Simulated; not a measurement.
# W2Se4, r2SCAN: a self-consistent calculation at fixed positions

Program: an electronic-structure code (development build), plane waves with its own PAW datasets. The cell is disordered. It was generated, and needn't be a real material.

## Input

Lengths are in Å, energies in eV and positions fractional. Keys for the starting density, mixing and convergence are left out.

```yaml
crystal:
  lattice:
    - [6.048007, -0.523513, -0.73188]
    - [-1.053549, 4.610373, -0.154014]
    - [0.168165, 0.325497, 4.935825]
  atoms:
    - { symbol: W, position: [0.850109, 0.70745, 0.563817] }
    - { symbol: W, position: [0.344543, 0.103519, 0.711895] }
    - { symbol: Se, position: [0.096378, 0.143324, 0.182667] }
    - { symbol: Se, position: [0.552423, 0.282827, 0.222512] }
    - { symbol: Se, position: [0.283888, 0.710286, 0.25273] }
    - { symbol: Se, position: [0.669307, 0.848431, 0.028418] }
kpoints:
  mp_grid: { grid: [3, 4, 4], shift: [0.0, 0.5, 0.5] }
magnetization:
  spin_polarized: false
scf:
  occupations: { method: cold, width: 0.1073 }
  lower_state_search: "off"
hamiltonian:
  pseudopotentials: { kind: paw }
  xc: r2scan
basis:
  ecutwfc: 500
```

## Result

- Free energy: -42696.3410 eV per cell, -7116.0568 eV per atom (its zero depends on the PAW datasets)
- Energy extrapolated to zero smearing: -42696.3381 eV per cell
- Valence electrons: 92
- k-points at the start of the run: 24
- Spin: not polarised

Electrons near each atom are the smooth valence density's integral over a sphere (radii in Å: W 1.40, Se 1.40). The spheres may overlap, only waves up to 11 Å⁻¹ are summed, and the values aren't ionic charges.

| Atom | Electrons |
|---|---|
| W 1 | 11.90 |
| W 2 | 11.96 |
| Se 3 | 15.05 |
| Se 4 | 15.17 |
| Se 5 | 15.04 |
| Se 6 | 15.10 |

Long-wave Fourier components of the smooth valence density, as its integral over the cell times exp(-iG·r), in electrons:

| h k l | d, Å | Re | Im |
|---|---|---|---|
| 1 0 0 | 5.811 | -11.2 | -5.18 |
| 0 0 1 | 4.929 | 8.56 | -27.1 |
| 0 1 0 | 4.514 | 15.3 | 3.96 |
| 1 -1 0 | 4.229 | 11.4 | -9.05 |
| 1 0 -1 | 3.934 | 0.59 | 0.56 |
| 1 0 1 | 3.605 | -15.1 | 6.73 |
| 0 1 -1 | 3.335 | 14.4 | -5.56 |
| 0 1 1 | 3.323 | 4.69 | 0.38 |
| 1 -1 -1 | 3.311 | -4.41 | 14.0 |
| 1 1 0 | 3.139 | -7.67 | 0.35 |
| 1 -1 1 | 3.117 | 13.0 | 19.5 |
| 2 0 0 | 2.905 | -7.91 | -8.01 |
| 2 -1 0 | 2.863 | 11.6 | 17.7 |
| 1 1 -1 | 2.710 | -3.08 | 19.0 |

This state isn't known to be the ground state.
